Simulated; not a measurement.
# Ge7Li8Al8, PBE: a self-consistent calculation at fixed positions

Program: an electronic-structure code (development build), plane waves with its own PAW datasets. The cell is a crystal's, with a point defect. It was generated, and needn't be a real material.

## Input

Lengths are in Å, energies in eV and positions fractional. Keys for the starting density, mixing and convergence are left out.

```yaml
crystal:
  lattice:
    - [-2.954577, 5.937086, 3.007656]
    - [6.00816, 0.068084, 5.978148]
    - [6.072166, 6.016553, 0.004078]
  atoms:
    - { symbol: Ge, position: [0.251839, 0.372387, 0.249349] }
    - { symbol: Ge, position: [0.247892, 0.879886, 0.245285] }
    - { symbol: Ge, position: [0.250195, 0.86792, 0.754614] }
    - { symbol: Ge, position: [0.749116, 0.127328, 0.249478] }
    - { symbol: Ge, position: [0.752306, 0.123592, 0.751443] }
    - { symbol: Ge, position: [0.751833, 0.620543, 0.252471] }
    - { symbol: Ge, position: [0.748116, 0.624326, 0.750955] }
    - { symbol: Li, position: [0.368708, 0.559203, 0.377984] }
    - { symbol: Li, position: [0.376234, 0.562746, 0.871727] }
    - { symbol: Li, position: [0.373756, 0.065049, 0.372793] }
    - { symbol: Li, position: [0.366075, 0.062049, 0.869737] }
    - { symbol: Li, position: [0.879384, 0.310122, 0.370486] }
    - { symbol: Li, position: [0.870457, 0.311791, 0.87807] }
    - { symbol: Li, position: [0.874056, 0.815425, 0.371156] }
    - { symbol: Li, position: [0.877425, 0.808339, 0.87764] }
    - { symbol: Al, position: [0.127114, 0.185885, 0.120326] }
    - { symbol: Al, position: [0.121727, 0.192486, 0.624532] }
    - { symbol: Al, position: [0.120387, 0.682252, 0.12618] }
    - { symbol: Al, position: [0.123709, 0.685404, 0.630117] }
    - { symbol: Al, position: [0.627917, 0.939544, 0.120881] }
    - { symbol: Al, position: [0.621523, 0.933935, 0.627591] }
    - { symbol: Al, position: [0.622898, 0.436405, 0.124012] }
    - { symbol: Al, position: [0.61753, 0.434943, 0.630969] }
kpoints:
  mp_grid: { grid: [3, 3, 3], shift: [0.0, 0.0, 0.0] }
magnetization:
  spin_polarized: false
scf:
  occupations: { method: tetrahedron }
  lower_state_search: "off"
hamiltonian:
  pseudopotentials: { kind: paw }
  xc: pbe
basis:
  ecutwfc: 420
```

## Result

- Free energy: -36006.8276 eV per cell, -1565.5142 eV per atom (its zero depends on the PAW datasets)
- Valence electrons: 146
- k-points at the start of the run: 14
- Spin: not polarised

Electrons near each atom are the smooth valence density's integral over a sphere (radii in Å: Ge 1.40, Li 1.40, Al 1.40). The spheres may overlap, only waves up to 11 Å⁻¹ are summed, and the values aren't ionic charges.

| Atom | Electrons |
|---|---|
| Ge 1 | 13.20 |
| Ge 2 | 13.17 |
| Ge 3 | 13.21 |
| Ge 4 | 13.21 |
| Ge 5 | 13.20 |
| Ge 6 | 13.20 |
| Ge 7 | 13.21 |
| Li 8 | 2.80 |
| Li 9 | 2.86 |
| Li 10 | 2.92 |
| Li 11 | 2.81 |
| Li 12 | 2.93 |
| Li 13 | 2.84 |
| Li 14 | 2.92 |
| Li 15 | 2.93 |
| Al 16 | 2.00 |
| Al 17 | 1.98 |
| Al 18 | 2.11 |
| Al 19 | 1.96 |
| Al 20 | 2.08 |
| Al 21 | 2.08 |
| Al 22 | 2.12 |
| Al 23 | 1.96 |

Long-wave Fourier components of the smooth valence density, as the integral over the cell of the density times exp(-iG·r), in electrons:

| h k l | d, Å | Re | Im |
|---|---|---|---|
| 0 1 1 | 7.280 | -9.91 | 8.98 |
| 0 1 0 | 7.194 | 8.70 | 8.59 |
| 0 0 1 | 6.953 | 1.10 | -12.7 |
| 1 0 0 | 6.883 | 0.29 | 12.6 |
| 1 0 1 | 5.959 | -12.2 | -0.83 |
| 1 1 1 | 5.507 | 9.06 | 9.01 |
| 1 -1 0 | 5.440 | -8.46 | -9.13 |
| 1 -1 -1 | 4.614 | -7.34 | 7.87 |
| 1 1 0 | 4.610 | 8.83 | -8.32 |
| 1 0 -1 | 4.248 | 11.3 | -0.05 |
| 0 2 1 | 4.237 | 11.4 | -0.73 |
| 0 1 2 | 4.090 | -8.00 | -7.80 |
| 1 1 2 | 4.074 | -8.07 | 8.06 |
| 0 1 -1 | 4.044 | 9.76 | -7.12 |

This state isn't known to be the ground state.
